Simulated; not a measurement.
# C6NH7, r2SCAN: a self-consistent calculation at fixed positions

Program: an electronic-structure code (development build), plane waves with its own PAW datasets. The system is an isolated atom, molecule or cluster in a periodic box.

## Input

Lengths are in Å, energies in eV and positions fractional. Keys for the starting density, mixing and convergence are left out.

```yaml
crystal:
  lattice:
    - [13.808674, 0.0, 0.0]
    - [0.0, 13.815857, 0.0]
    - [0.0, 0.0, 13.426378]
  atoms:
    - { symbol: C, position: [0.411711107, 0.543728001, 0.530816317] }
    - { symbol: C, position: [0.435803789, 0.6064945, 0.605529131] }
    - { symbol: "N", position: [0.526092995, 0.604613792, 0.647076216] }
    - { symbol: C, position: [0.597702816, 0.539914963, 0.615746298] }
    - { symbol: C, position: [0.57259958, 0.470693586, 0.545913424] }
    - { symbol: C, position: [0.477455929, 0.475959094, 0.499763755] }
    - { symbol: C, position: [0.451768437, 0.395931314, 0.420438663] }
    - { symbol: H, position: [0.339090603, 0.543568557, 0.501594249] }
    - { symbol: H, position: [0.38644485, 0.661085699, 0.634866028] }
    - { symbol: H, position: [0.660909397, 0.541547257, 0.651254293] }
    - { symbol: H, position: [0.625558859, 0.421905519, 0.519324063] }
    - { symbol: H, position: [0.375867699, 0.38565542, 0.426931272] }
    - { symbol: H, position: [0.463769818, 0.434241743, 0.348745707] }
    - { symbol: H, position: [0.489426326, 0.338914301, 0.426205593] }
kpoints:
  mp_grid: { grid: [1, 1, 1], shift: [0.0, 0.0, 0.0] }
magnetization:
  spin_polarized: false
scf:
  occupations: { method: fermi_dirac }
  lower_state_search: "off"
hamiltonian:
  pseudopotentials: { kind: paw }
  xc: r2scan
basis:
  ecutwfc: 500
```

## Result

- Free energy: -2005.5337 eV per cell, -143.2524 eV per atom (its zero depends on the PAW datasets)
- Energy extrapolated to zero smearing: -2005.5337 eV per cell
- Valence electrons: 36
- k-points at the start of the run: 1
- Spin: not polarised

Electrons near each atom are the smooth valence density's integral over a sphere (radii in Å: C 1.06, N 1.02, H 0.66). The spheres may overlap, only waves up to 11 Å⁻¹ are summed, and the values aren't ionic charges.

| Atom | Electrons |
|---|---|
| C 1 | 4.83 |
| C 2 | 4.80 |
| N 3 | 5.34 |
| C 4 | 4.80 |
| C 5 | 4.66 |
| C 6 | 4.58 |
| C 7 | 4.75 |
| H 8 | 0.89 |
| H 9 | 0.88 |
| H 10 | 1.01 |
| H 11 | 0.92 |
| H 12 | 0.92 |
| H 13 | 0.85 |
| H 14 | 1.08 |

Long-wave Fourier components of the smooth valence density, as its integral over the cell times exp(-iG·r), in electrons:

| h k l | d, Å | Re | Im |
|---|---|---|---|
| 0 1 0 | 13.816 | -30.6 | 2.91 |
| 1 0 0 | 13.809 | -31.2 | -1.40 |
| 0 0 1 | 13.426 | -29.2 | 8.98 |
| 1 1 0 | 9.767 | 26.6 | -1.77 |
| 1 -1 0 | 9.767 | 26.3 | 2.98 |
| 0 1 1 | 9.629 | 17.8 | -8.76 |
| 0 1 -1 | 9.629 | 32.3 | 6.55 |
| 1 0 1 | 9.626 | 22.6 | -5.75 |
| 1 0 -1 | 9.626 | 27.8 | 9.32 |
| 1 1 1 | 7.898 | -13.0 | 6.88 |
| 1 1 -1 | 7.898 | -30.9 | -7.53 |
| 1 -1 1 | 7.898 | -25.3 | 3.67 |
| 1 -1 -1 | 7.898 | -17.2 | -7.44 |
| 0 2 0 | 6.908 | 17.9 | -4.40 |

This state isn't known to be the ground state.
